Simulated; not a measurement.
# As3Sc, a composed functional: a self-consistent calculation at fixed positions

Program: an electronic-structure code (development build), plane waves with its own PAW datasets. The cell is a known structure type with other elements put in, then strained and with its atoms displaced. It was generated, and needn't be a real material.

## Input

Lengths are in Å, energies in eV and positions fractional. Keys for the starting density, mixing and convergence are left out.

```yaml
crystal:
  lattice:
    - [4.433654, 0.006149, 0.056128]
    - [0.006149, 4.451905, 0.072924]
    - [0.056128, 0.072924, 4.34417]
  atoms:
    - { symbol: As, position: [0.01265, 0.533449, 0.531411] }
    - { symbol: As, position: [0.486202, 0.962639, 0.491813] }
    - { symbol: As, position: [0.462444, 0.555633, 0.024591] }
    - { symbol: Sc, position: [0.986755, 0.014287, 0.081775] }
kpoints:
  mp_grid: { grid: [4, 4, 4], shift: [0.0, 0.0, 0.5] }
magnetization:
  spin_polarized: false
scf:
  occupations: { method: fermi_dirac, width: 0.0664 }
  lower_state_search: "off"
hamiltonian:
  pseudopotentials: { kind: paw }
  xc: { exchange: { b88: 0.49, rpw86: 0.51 }, correlation: lda }
basis:
  ecutwfc: 420
```

## Result

- Free energy: -16915.4611 eV per cell, -4228.8653 eV per atom (its zero depends on the PAW datasets)
- Energy extrapolated to zero smearing: -16915.4409 eV per cell
- Valence electrons: 56
- k-points at the start of the run: 32
- Spin: not polarised

Electrons near each atom are the smooth valence density's integral over a sphere (radii in Å: As 1.40, Sc 1.40). The spheres may overlap, only waves up to 11 Å⁻¹ are summed, and the values aren't ionic charges.

| Atom | Electrons |
|---|---|
| As 1 | 13.91 |
| As 2 | 13.95 |
| As 3 | 13.91 |
| Sc 4 | 9.44 |

Long-wave Fourier components of the smooth valence density, as its integral over the cell times exp(-iG·r), in electrons:

| h k l | d, Å | Re | Im |
|---|---|---|---|
| 0 1 0 | 4.450 | -3.44 | 8.89 |
| 1 0 0 | 4.433 | -3.75 | -4.22 |
| 0 0 1 | 4.341 | -5.03 | -4.15 |
| 0 1 1 | 3.160 | -4.20 | -5.79 |
| 1 1 0 | 3.144 | -3.00 | -1.50 |
| 1 0 1 | 3.142 | -4.15 | 0.59 |
| 1 -1 0 | 3.137 | -5.50 | 6.94 |
| 1 0 -1 | 3.063 | -4.17 | -1.09 |
| 0 1 -1 | 3.057 | -4.10 | 2.74 |
| 1 1 1 | 2.598 | 30.1 | -6.15 |
| 1 -1 -1 | 2.549 | 28.0 | 10.6 |
| 1 -1 1 | 2.536 | 30.9 | 0.41 |
| 1 1 -1 | 2.498 | 30.6 | 4.52 |
| 0 2 0 | 2.225 | 25.0 | -5.54 |

This state isn't known to be the ground state.
